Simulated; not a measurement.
# Fe2Sb4, PBE: a self-consistent calculation at fixed positions

Program: an electronic-structure code (development build), plane waves with its own PAW datasets. The cell is strained, with displaced atoms. It was generated, and needn't be a real material.

## Input

Lengths are in Å, energies in eV and positions fractional. Keys for the starting density, mixing and convergence are left out.

```yaml
crystal:
  lattice:
    - [5.672565, -0.01802, 0.022892]
    - [-0.020197, 6.468262, 0.004202]
    - [0.012548, 0.002055, 3.097598]
  atoms:
    - { symbol: Fe, position: [0.98666, 0.962574, 0.061976] }
    - { symbol: Fe, position: [0.4856, 0.497337, 0.474092] }
    - { symbol: Sb, position: [0.151222, 0.368666, 0.032239] }
    - { symbol: Sb, position: [0.784079, 0.654877, 0.02357] }
    - { symbol: Sb, position: [0.692101, 0.13125, 0.531124] }
    - { symbol: Sb, position: [0.252129, 0.879942, 0.487765] }
kpoints:
  mp_grid: { grid: [3, 3, 6], shift: [0.0, 0.0, 0.5] }
magnetization:
  spin_polarized: false
scf:
  occupations: { method: fermi_dirac, width: 0.0619 }
  lower_state_search: "off"
hamiltonian:
  pseudopotentials: { kind: paw }
  xc: pbe
basis:
  ecutwfc: 420
```

## Result

- Free energy: -34896.6202 eV per cell, -5816.1034 eV per atom (its zero depends on the PAW datasets)
- Energy extrapolated to zero smearing: -34896.5880 eV per cell
- Valence electrons: 92
- k-points at the start of the run: 27
- Spin: not polarised

Electrons near each atom are the smooth valence density's integral over a sphere (radii in Å: Fe 1.40, Sb 1.40). The spheres may overlap, only waves up to 11 Å⁻¹ are summed, and the values aren't ionic charges.

| Atom | Electrons |
|---|---|
| Fe 1 | 16.83 |
| Fe 2 | 15.93 |
| Sb 3 | 13.23 |
| Sb 4 | 13.42 |
| Sb 5 | 13.22 |
| Sb 6 | 13.57 |

Long-wave Fourier components of the smooth valence density, as its integral over the cell times exp(-iG·r), in electrons:

| h k l | d, Å | Re | Im |
|---|---|---|---|
| 0 1 0 | 6.468 | 1.78 | 3.78 |
| 1 0 0 | 5.672 | 5.36 | 1.12 |
| 1 -1 0 | 4.278 | 18.6 | -2.13 |
| 1 1 0 | 4.251 | 17.2 | 4.62 |
| 0 2 0 | 3.234 | 18.3 | 6.56 |
| 0 0 1 | 3.098 | -0.72 | -8.56 |
| 2 0 0 | 2.836 | -3.22 | -6.04 |
| 1 -2 0 | 2.817 | -32.1 | -14.5 |
| 1 2 0 | 2.802 | 28.1 | 6.98 |
| 0 1 1 | 2.795 | 1.38 | 3.88 |
| 0 1 -1 | 2.792 | -3.38 | 3.56 |
| 1 0 1 | 2.728 | 28.0 | -0.34 |
| 1 0 -1 | 2.709 | 32.0 | 7.96 |
| 2 -1 0 | 2.603 | 8.34 | 2.45 |

This state isn't known to be the ground state.
